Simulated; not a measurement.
# PdCrS2, PBE: a self-consistent calculation at fixed positions

Program: an electronic-structure code (development build), plane waves with its own PAW datasets. The cell is a known structure type with other elements put in, then strained and with its atoms displaced. It was generated, and needn't be a real material.

## Input

Lengths are in Å, energies in eV and positions fractional. Keys for the starting density, mixing and convergence are left out.

```yaml
crystal:
  lattice:
    - [1.728228, 3.029457, -0.017766]
    - [-1.74567, 3.039527, -0.013019]
    - [-1.749608, 0.980013, 7.133587]
  atoms:
    - { symbol: Pd, position: [0.867403, 0.246711, 0.505319] }
    - { symbol: Cr, position: [0.325954, 0.353249, 0.971594] }
    - { symbol: S, position: [0.973393, 0.100746, 0.833446] }
    - { symbol: S, position: [0.703217, 0.563195, 0.161084] }
kpoints:
  mp_grid: { grid: [6, 6, 3], shift: [0.0, 0.5, 0.5] }
magnetization:
  spin_polarized: false
scf:
  occupations: { method: fermi_dirac }
  lower_state_search: "off"
hamiltonian:
  pseudopotentials: { kind: paw }
  xc: pbe
basis:
  ecutwfc: 420
```

## Result

- Free energy: -12155.2734 eV per cell, -3038.8183 eV per atom (its zero depends on the PAW datasets)
- Energy extrapolated to zero smearing: -12155.1751 eV per cell
- Valence electrons: 44
- k-points at the start of the run: 54
- Spin: not polarised

Electrons near each atom are the smooth valence density's integral over a sphere (radii in Å: Pd 1.40, Cr 1.40, S 1.32). The spheres may overlap, only waves up to 11 Å⁻¹ are summed, and the values aren't ionic charges.

| Atom | Electrons |
|---|---|
| Pd 1 | 17.06 |
| Cr 2 | 13.82 |
| S 3 | 5.67 |
| S 4 | 5.36 |

Long-wave Fourier components of the smooth valence density, as its integral over the cell times exp(-iG·r), in electrons:

| h k l | d, Å | Re | Im |
|---|---|---|---|
| 0 0 1 | 7.136 | 1.42 | 2.90 |
| 0 0 2 | 3.568 | 19.7 | 2.62 |
| 1 1 0 | 3.009 | 6.80 | -2.94 |
| 0 1 1 | 2.992 | -2.12 | 6.83 |
| 1 0 0 | 2.975 | 5.27 | 3.11 |
| 1 1 1 | 2.912 | -13.8 | 15.4 |
| 0 1 0 | 2.911 | -5.58 | -19.1 |
| 1 0 -1 | 2.901 | -13.7 | -17.1 |
| 1 1 -1 | 2.651 | -8.62 | 11.6 |
| 0 1 2 | 2.629 | -1.23 | -15.2 |
| 1 0 1 | 2.614 | -7.68 | -12.2 |
| 0 1 -1 | 2.472 | -8.04 | 1.60 |
| 1 0 -2 | 2.470 | -1.79 | -0.56 |
| 1 1 2 | 2.464 | -0.42 | 1.29 |

This state isn't known to be the ground state.
